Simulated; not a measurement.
# In4Hf4Te16Se, a composed functional: a self-consistent calculation at fixed positions

Program: an electronic-structure code (development build), plane waves with its own PAW datasets. The cell is a crystal's, with a point defect. It was generated, and needn't be a real material.

## Input

Lengths are in Å, energies in eV and positions fractional. Keys for the starting density, mixing and convergence are left out.

```yaml
crystal:
  lattice:
    - [-3.432128, 10.279744, 7.404857]
    - [6.86057, -0.004348, 0.004335]
    - [3.423432, 3.415092, -7.39292]
  atoms:
    - { symbol: In, position: [0.018376, 0.010259, 0.005119] }
    - { symbol: In, position: [0.499087, 0.01803, 0.500552] }
    - { symbol: In, position: [0.38245, 0.285888, 0.853079] }
    - { symbol: In, position: [0.849544, 0.238114, 0.38027] }
    - { symbol: Hf, position: [0.264113, 0.520225, 0.263634] }
    - { symbol: Hf, position: [0.749544, 0.490064, 0.741376] }
    - { symbol: Hf, position: [0.127535, 0.769892, 0.63986] }
    - { symbol: Hf, position: [0.631343, 0.77557, 0.135178] }
    - { symbol: Te, position: [0.126811, 0.344738, 0.93793] }
    - { symbol: Te, position: [0.613921, 0.336017, 0.436574] }
    - { symbol: Te, position: [0.04944, 0.14183, 0.39924] }
    - { symbol: Te, position: [0.546698, 0.151467, 0.871714] }
    - { symbol: Te, position: [0.460636, 0.800281, 0.302323] }
    - { symbol: Te, position: [0.948986, 0.78497, 0.812395] }
    - { symbol: Te, position: [0.26869, 0.509568, 0.609149] }
    - { symbol: Te, position: [0.781226, 0.516039, 0.111058] }
    - { symbol: Te, position: [0.246114, 0.928298, 0.918425] }
    - { symbol: Te, position: [0.73308, 0.891206, 0.401615] }
    - { symbol: Te, position: [0.306531, 0.084676, 0.488524] }
    - { symbol: Te, position: [0.820969, 0.080467, 0.993759] }
    - { symbol: Te, position: [0.417073, 0.476032, 0.052435] }
    - { symbol: Te, position: [0.917035, 0.432855, 0.599576] }
    - { symbol: Te, position: [0.071171, 0.719622, 0.282931] }
    - { symbol: Te, position: [0.606861, 0.758287, 0.772968] }
    - { symbol: Se, position: [0.723479, 0.059551, 0.64729] }
kpoints:
  mp_grid: { grid: [2, 3, 3], shift: [0.0, 0.5, 0.0] }
magnetization:
  spin_polarized: false
scf:
  occupations: { method: fermi_dirac }
  lower_state_search: "off"
hamiltonian:
  pseudopotentials: { kind: paw }
  xc:
    exchange: { pbe: { weight: 1.0, kappa: 0.93, mu: 0.1992 } }
    correlation: { pbe: { weight: 1.0, beta: 0.0714 } }
total_charge: 1
basis:
  ecutwfc: 420
```

## Result

- Free energy: -201953.5331 eV per cell, -8078.1413 eV per atom (its zero depends on the PAW datasets)
- Energy extrapolated to zero smearing: -201953.3564 eV per cell
- Valence electrons: 427
- k-points at the start of the run: 10
- Spin: not polarised

Electrons near each atom are the smooth valence density's integral over a sphere (radii in Å: In 1.40, Hf 1.40, Te 1.40, Se 1.40). The spheres may overlap, only waves up to 11 Å⁻¹ are summed, and the values aren't ionic charges.

| Atom | Electrons |
|---|---|
| In 1 | 11.98 |
| In 2 | 12.01 |
| In 3 | 11.99 |
| In 4 | 11.86 |
| Hf 5 | 23.64 |
| Hf 6 | 23.70 |
| Hf 7 | 23.74 |
| Hf 8 | 23.82 |
| Te 9 | 14.29 |
| Te 10 | 14.42 |
| Te 11 | 14.09 |
| Te 12 | 14.22 |
| Te 13 | 14.22 |
| Te 14 | 14.17 |
| Te 15 | 14.24 |
| Te 16 | 14.18 |
| Te 17 | 14.16 |
| Te 18 | 14.36 |
| Te 19 | 14.17 |
| Te 20 | 14.13 |
| Te 21 | 14.20 |
| Te 22 | 14.19 |
| Te 23 | 14.13 |
| Te 24 | 14.31 |
| Se 25 | 15.35 |

Long-wave Fourier components of the smooth valence density, as its integral over the cell times exp(-iG·r), in electrons:

| h k l | d, Å | Re | Im |
|---|---|---|---|
| 1 0 0 | 12.437 | -4.58 | 18.0 |
| 0 0 1 | 7.997 | -12.2 | 17.0 |
| 1 0 -1 | 7.398 | 6.88 | -8.42 |
| 0 1 0 | 6.227 | -4.96 | 22.4 |
| 1 -1 -1 | 6.221 | -10.0 | 24.4 |
| 2 0 0 | 6.218 | -42.0 | -31.7 |
| 1 0 1 | 6.210 | -23.0 | 21.7 |
| 1 -1 0 | 6.010 | -6.62 | 13.2 |
| 0 1 1 | 6.001 | 6.89 | 14.3 |
| 2 0 -1 | 5.436 | 5.62 | 17.1 |
| 1 1 0 | 5.212 | 2.69 | 16.5 |
| 2 -1 -1 | 5.210 | 0.37 | 12.8 |
| 2 -1 0 | 4.850 | -10.7 | -28.2 |
| 1 1 1 | 4.843 | -12.7 | -11.9 |

This state isn't known to be the ground state.
